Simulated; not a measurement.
# Ni2Te2, r2SCAN: a self-consistent calculation at fixed positions

Program: an electronic-structure code (development build), plane waves with its own PAW datasets. The cell is a known structure type with other elements put in, then strained and with its atoms displaced. It was generated, and needn't be a real material.

## Input

Lengths are in Å, energies in eV and positions fractional. Keys for the starting density, mixing and convergence are left out.

```yaml
crystal:
  lattice:
    - [3.868346, -0.004376, 0.011551]
    - [-1.937962, 3.35823, -0.023353]
    - [0.017178, -0.030184, 5.481262]
  atoms:
    - { symbol: Ni, position: [0.012732, 0.036132, 0.002283] }
    - { symbol: Ni, position: [0.01997, 0.935412, 0.480293] }
    - { symbol: Te, position: [0.304891, 0.600249, 0.219062] }
    - { symbol: Te, position: [0.675327, 0.35176, 0.722056] }
kpoints:
  mp_grid: { grid: [5, 5, 4], shift: [0.5, 0.0, 0.0] }
magnetization:
  spin_polarized: false
scf:
  occupations: { method: methfessel_paxton, width: 0.0328 }
  lower_state_search: "off"
hamiltonian:
  pseudopotentials: { kind: paw }
  xc: r2scan
basis:
  ecutwfc: 500
```

## Result

- Free energy: -25680.1241 eV per cell, -6420.0310 eV per atom (its zero depends on the PAW datasets)
- Energy extrapolated to zero smearing: -25680.1241 eV per cell
- Valence electrons: 68
- k-points at the start of the run: 51
- Spin: not polarised

Electrons near each atom are the smooth valence density's integral over a sphere (radii in Å: Ni 1.38, Te 1.40). The spheres may overlap, only waves up to 11 Å⁻¹ are summed, and the values aren't ionic charges.

| Atom | Electrons |
|---|---|
| Ni 1 | 17.96 |
| Ni 2 | 17.88 |
| Te 3 | 14.34 |
| Te 4 | 14.24 |

Long-wave Fourier components of the smooth valence density, as the integral over the cell of the density times exp(-iG·r), in electrons:

| h k l | d, Å | Re | Im |
|---|---|---|---|
| 0 0 1 | 5.481 | 0.37 | -2.22 |
| 0 1 0 | 3.356 | 12.8 | 0.23 |
| 1 -1 0 | 3.355 | 19.1 | -4.51 |
| 1 0 0 | 3.348 | 20.4 | -3.46 |
| 0 1 -1 | 2.876 | -12.6 | -6.18 |
| 1 -1 1 | 2.875 | 17.6 | 8.72 |
| 1 0 -1 | 2.857 | 16.7 | 0.41 |
| 1 0 1 | 2.857 | -16.1 | -5.30 |
| 0 1 1 | 2.848 | 13.2 | -5.91 |
| 1 -1 -1 | 2.848 | -13.5 | 14.8 |
| 0 0 2 | 2.740 | 9.65 | -3.46 |
| 0 1 -2 | 2.134 | 30.6 | -2.39 |
| 1 -1 2 | 2.134 | 26.4 | -0.48 |
| 1 0 -2 | 2.121 | 26.4 | -6.18 |

This state isn't known to be the ground state. Spin polarisation was switched off, and a magnetic state may lie much lower.
